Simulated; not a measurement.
# Sb2Te2La2, a composed functional: a self-consistent calculation at fixed positions

Program: an electronic-structure code (development build), plane waves with its own PAW datasets. The cell is a known structure type with other elements put in, at an estimated volume. It was generated, and needn't be a real material.

## Input

Lengths are in Å, energies in eV and positions fractional. Keys for the starting density, mixing and convergence are left out.

```yaml
crystal:
  lattice:
    - [4.461272, 0.0, 0.0]
    - [0.0, 4.461272, 0.0]
    - [0.0, 0.0, 9.35643]
  atoms:
    - { symbol: Sb, position: [0.0, 0.0, 0.0] }
    - { symbol: Sb, position: [0.5, 0.5, 0.0] }
    - { symbol: Te, position: [0.0, 0.5, 0.6289] }
    - { symbol: Te, position: [0.5, 0.0, 0.3711] }
    - { symbol: La, position: [0.0, 0.5, 0.2685] }
    - { symbol: La, position: [0.5, 0.0, 0.7315] }
kpoints:
  mp_grid: { grid: [3, 3, 1], shift: [0, 0, 0] }
magnetization:
  spin_polarized: false
scf:
  occupations: { method: gaussian, width: 0.1958 }
hamiltonian:
  pseudopotentials: { kind: paw }
  xc:
    exchange: pbe
    correlation: pbe
    exx: { coeff: 0.221, omega: 0.208 }
basis:
  ecutwfc: 420
```

## Result

The hybrid ran on the mesh above. Its free energy and density were then corrected to a 4×4×2 mesh, by adding the change that a PBE run showed between the two meshes.

- Free energy: -39460.6107 eV per cell, -6576.7685 eV per atom (its zero depends on the PAW datasets)
- Valence electrons: 84
- k-points at the start of the run: 3
- Spin: not polarised

Electrons near each atom are the smooth valence density's integral over a sphere (radii in Å: Sb 1.40, Te 1.40, La 1.40). The spheres may overlap, only waves up to 11 Å⁻¹ are summed, and the values aren't ionic charges.

| Atom | Electrons |
|---|---|
| Sb 1 | 13.08 |
| Sb 2 | 13.08 |
| Te 3 | 14.20 |
| Te 4 | 14.20 |
| La 5 | 8.12 |
| La 6 | 8.12 |

Long-wave Fourier components of the smooth valence density, as its integral over the cell times exp(-iG·r), in electrons:

| h k l | d, Å | Re | Im |
|---|---|---|---|
| 0 0 1 | 9.356 | 5.05 | 0.00 |
| 0 0 2 | 4.678 | 8.78 | 0.00 |
| 0 1 1 | 4.027 | 0.00 | -5.25 |
| 0 1 -1 | 4.027 | 0.00 | 5.25 |
| 1 0 1 | 4.027 | 0.00 | 5.25 |
| 1 0 -1 | 4.027 | 0.00 | -5.25 |
| 0 1 2 | 3.229 | 0.00 | 18.0 |
| 0 1 -2 | 3.229 | 0.00 | -18.0 |
| 1 0 2 | 3.229 | 0.00 | -18.0 |
| 1 0 -2 | 3.229 | 0.00 | 18.0 |
| 1 1 0 | 3.155 | -9.66 | 0.00 |
| 1 -1 0 | 3.155 | -9.66 | 0.00 |
| 0 0 3 | 3.119 | 35.5 | 0.00 |
| 1 1 1 | 2.989 | 31.6 | 0.00 |

This state isn't known to be the ground state.
